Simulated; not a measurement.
# HgP2Se4, LDA: a self-consistent calculation at fixed positions

Program: an electronic-structure code (development build), plane waves with its own PAW datasets. The cell is a known structure type with other elements put in, at an estimated volume. It was generated, and needn't be a real material.

## Input

Lengths are in Å, energies in eV and positions fractional. Keys for the starting density, mixing and convergence are left out.

```yaml
crystal:
  lattice:
    - [0.0, 5.770735, 0.0]
    - [5.770735, 0.0, 0.0]
    - [2.885367, 2.885367, -5.361277]
  atoms:
    - { symbol: Hg, position: [0.0, 0.0, 0.0] }
    - { symbol: P, position: [0.5, 0.5, 0.0] }
    - { symbol: P, position: [0.75, 0.25, 0.5] }
    - { symbol: Se, position: [0.4049, 0.4092, 0.7252] }
    - { symbol: Se, position: [0.5908, 0.1301, 0.2748] }
    - { symbol: Se, position: [0.8699, 0.8656, 0.7252] }
    - { symbol: Se, position: [0.1344, 0.5951, 0.2748] }
kpoints:
  mp_grid: { grid: [4, 4, 4], shift: [0.0, 0.0, 0.5] }
magnetization:
  spin_polarized: false
scf:
  occupations: { method: fermi_dirac }
  lower_state_search: "off"
hamiltonian:
  pseudopotentials: { kind: paw }
  xc: lda
basis:
  ecutwfc: 420
```

## Result

- Free energy: -36505.4995 eV per cell, -5215.0714 eV per atom (its zero depends on the PAW datasets)
- Energy extrapolated to zero smearing: -36505.4575 eV per cell
- Valence electrons: 94
- k-points at the start of the run: 12
- Spin: not polarised

Electrons near each atom are the smooth valence density's integral over a sphere (radii in Å: Hg 1.40, P 1.39, Se 1.40). The spheres may overlap, only waves up to 11 Å⁻¹ are summed, and the values aren't ionic charges.

| Atom | Electrons |
|---|---|
| Hg 1 | 18.64 |
| P 2 | 4.47 |
| P 3 | 4.44 |
| Se 4 | 15.06 |
| Se 5 | 15.06 |
| Se 6 | 15.06 |
| Se 7 | 15.06 |

Long-wave Fourier components of the smooth valence density, as its integral over the cell times exp(-iG·r), in electrons:

| h k l | d, Å | Re | Im |
|---|---|---|---|
| 0 0 1 | 5.361 | 8.29 | 0.00 |
| 0 1 0 | 5.082 | 8.91 | -2.77 |
| 0 1 1 | 5.082 | 8.91 | 2.77 |
| 1 0 0 | 5.082 | 8.91 | 2.77 |
| 1 0 1 | 5.082 | 8.91 | -2.77 |
| 1 -1 0 | 4.080 | 15.9 | 0.00 |
| 1 1 1 | 4.080 | 15.9 | 0.00 |
| 1 -1 1 | 3.247 | 17.1 | 44.3 |
| 1 -1 -1 | 3.247 | 17.1 | -44.3 |
| 1 1 0 | 3.247 | 17.1 | 44.3 |
| 1 1 2 | 3.247 | 17.1 | -44.3 |
| 0 1 2 | 3.039 | 15.5 | -1.92 |
| 0 1 -1 | 3.039 | 15.5 | 1.92 |
| 1 0 2 | 3.039 | 15.5 | 1.92 |

This state isn't known to be the ground state.
